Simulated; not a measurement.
# S4GaInCd, r2SCAN: a self-consistent calculation at fixed positions

Program: an electronic-structure code (development build), plane waves with its own PAW datasets. The cell is strained, with displaced atoms. It was generated, and needn't be a real material.

## Input

Lengths are in Å, energies in eV and positions fractional. Keys for the starting density, mixing and convergence are left out.

```yaml
crystal:
  lattice:
    - [3.893888, 0.012715, -0.00604]
    - [-1.935933, 3.272328, 0.039311]
    - [-0.019633, 0.136205, 12.236187]
  atoms:
    - { symbol: S, position: [0.979415, 0.973301, 0.341476] }
    - { symbol: S, position: [0.348677, 0.649042, 0.100194] }
    - { symbol: Ga, position: [0.345758, 0.687324, 0.281756] }
    - { symbol: In, position: [0.339631, 0.693722, 0.803145] }
    - { symbol: Cd, position: [0.98836, 0.004123, 0.538447] }
    - { symbol: S, position: [0.695148, 0.362764, 0.917113] }
    - { symbol: S, position: [0.356364, 0.68731, 0.6107] }
kpoints:
  mp_grid: { grid: [5, 6, 2], shift: [0.5, 0.5, 0.0] }
magnetization:
  spin_polarized: false
scf:
  occupations: { method: fermi_dirac }
  lower_state_search: "off"
hamiltonian:
  pseudopotentials: { kind: paw }
  xc: r2scan
basis:
  ecutwfc: 500
```

## Result

- Free energy: -21295.3556 eV per cell, -3042.1937 eV per atom (its zero depends on the PAW datasets)
- Energy extrapolated to zero smearing: -21295.3214 eV per cell
- Valence electrons: 70
- k-points at the start of the run: 30
- Spin: not polarised

Electrons near each atom are the smooth valence density's integral over a sphere (radii in Å: S 1.32, Ga 1.40, In 1.40, Cd 1.40). The spheres may overlap, only waves up to 11 Å⁻¹ are summed, and the values aren't ionic charges.

| Atom | Electrons |
|---|---|
| S 1 | 5.52 |
| S 2 | 5.14 |
| Ga 3 | 12.29 |
| In 4 | 11.48 |
| Cd 5 | 19.06 |
| S 6 | 5.14 |
| S 7 | 5.66 |

Long-wave Fourier components of the smooth valence density, as the integral over the cell of the density times exp(-iG·r), in electrons:

| h k l | d, Å | Re | Im |
|---|---|---|---|
| 0 0 1 | 12.234 | -15.0 | 2.32 |
| 0 0 2 | 6.117 | -0.61 | 2.00 |
| 0 0 3 | 4.078 | -9.62 | 16.8 |
| 1 0 0 | 3.358 | 2.90 | -15.4 |
| 1 -1 0 | 3.338 | 3.25 | 18.8 |
| 0 1 0 | 3.278 | 5.90 | 19.4 |
| 1 0 1 | 3.245 | -18.9 | 1.74 |
| 1 -1 -1 | 3.232 | -19.2 | -2.87 |
| 1 0 -1 | 3.231 | -13.9 | -0.95 |
| 1 -1 1 | 3.209 | -14.0 | -2.60 |
| 0 1 1 | 3.184 | -14.7 | -0.13 |
| 0 1 -1 | 3.149 | -19.9 | -2.50 |
| 0 0 4 | 3.058 | 7.61 | -27.4 |
| 1 0 2 | 2.954 | 18.3 | 6.65 |

This state isn't known to be the ground state.
